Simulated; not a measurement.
# Tl2Au6Rb4, r2SCAN: a self-consistent calculation at fixed positions

Program: an electronic-structure code (development build), plane waves with its own PAW datasets. The cell matches entry 4302645 of the Crystallography Open Database, at 1.041 times its volume per atom.

## Input

Lengths are in Å, energies in eV and positions fractional. Keys for the starting density, mixing and convergence are left out.

```yaml
crystal:
  lattice:
    - [5.73651785, 0.0, 0.0]
    - [0.0, 6.83302026, 0.0]
    - [0.0, 0.0, 9.16742097]
  atoms:
    - { symbol: Tl, position: [0.25, 0.5, 0.57444] }
    - { symbol: Tl, position: [0.75, 0.5, 0.42556] }
    - { symbol: Au, position: [0.25, 0.20949, 0.78478] }
    - { symbol: Au, position: [0.25, 0.79051, 0.78478] }
    - { symbol: Au, position: [0.75, 0.79051, 0.21522] }
    - { symbol: Au, position: [0.75, 0.20949, 0.21522] }
    - { symbol: Au, position: [0.0, 0.0, 0.0] }
    - { symbol: Au, position: [0.5, 0.0, 0.0] }
    - { symbol: Rb, position: [0.25, 0.0, 0.3741] }
    - { symbol: Rb, position: [0.75, 0.0, 0.6259] }
    - { symbol: Rb, position: [0.25, 0.5, 0.1328] }
    - { symbol: Rb, position: [0.75, 0.5, 0.8672] }
kpoints:
  mp_grid: { grid: [3, 3, 2], shift: [0.0, 0.5, 0.0] }
magnetization:
  spin_polarized: false
scf:
  occupations: { method: fermi_dirac }
  lower_state_search: "off"
hamiltonian:
  pseudopotentials: { kind: paw }
  xc: r2scan
basis:
  ecutwfc: 500
```

## Result

- Free energy: -115014.1400 eV per cell, -9584.5117 eV per atom (its zero depends on the PAW datasets)
- Energy extrapolated to zero smearing: -115014.1158 eV per cell
- Valence electrons: 176
- k-points at the start of the run: 8
- Spin: not polarised

Electrons near each atom are the smooth valence density's integral over a sphere (radii in Å: Tl 1.40, Au 1.40, Rb 1.40). The spheres may overlap, only waves up to 11 Å⁻¹ are summed, and the values aren't ionic charges.

| Atom | Electrons |
|---|---|
| Tl 1 | 11.34 |
| Tl 2 | 11.34 |
| Au 3 | 17.85 |
| Au 4 | 17.85 |
| Au 5 | 17.85 |
| Au 6 | 17.85 |
| Au 7 | 17.82 |
| Au 8 | 17.82 |
| Rb 9 | 7.46 |
| Rb 10 | 7.46 |
| Rb 11 | 7.46 |
| Rb 12 | 7.46 |

Long-wave Fourier components of the smooth valence density, as its integral over the cell times exp(-iG·r), in electrons:

| h k l | d, Å | Re | Im |
|---|---|---|---|
| 0 0 1 | 9.167 | 29.6 | 0.00 |
| 0 1 0 | 6.833 | 29.0 | 0.00 |
| 0 1 1 | 5.479 | 36.5 | 0.00 |
| 0 1 -1 | 5.479 | 36.5 | 0.00 |
| 1 0 1 | 4.863 | 52.0 | 0.00 |
| 1 0 -1 | 4.863 | -52.0 | 0.00 |
| 0 0 2 | 4.584 | -14.8 | 0.00 |
| 1 1 1 | 3.962 | 6.33 | 0.00 |
| 1 1 -1 | 3.962 | -6.33 | 0.00 |
| 1 -1 1 | 3.962 | 6.33 | 0.00 |
| 1 -1 -1 | 3.962 | -6.33 | 0.00 |
| 0 1 2 | 3.807 | 5.83 | 0.00 |
| 0 1 -2 | 3.807 | 5.83 | 0.00 |
| 1 0 2 | 3.581 | 9.48 | 0.00 |

This state isn't known to be the ground state.
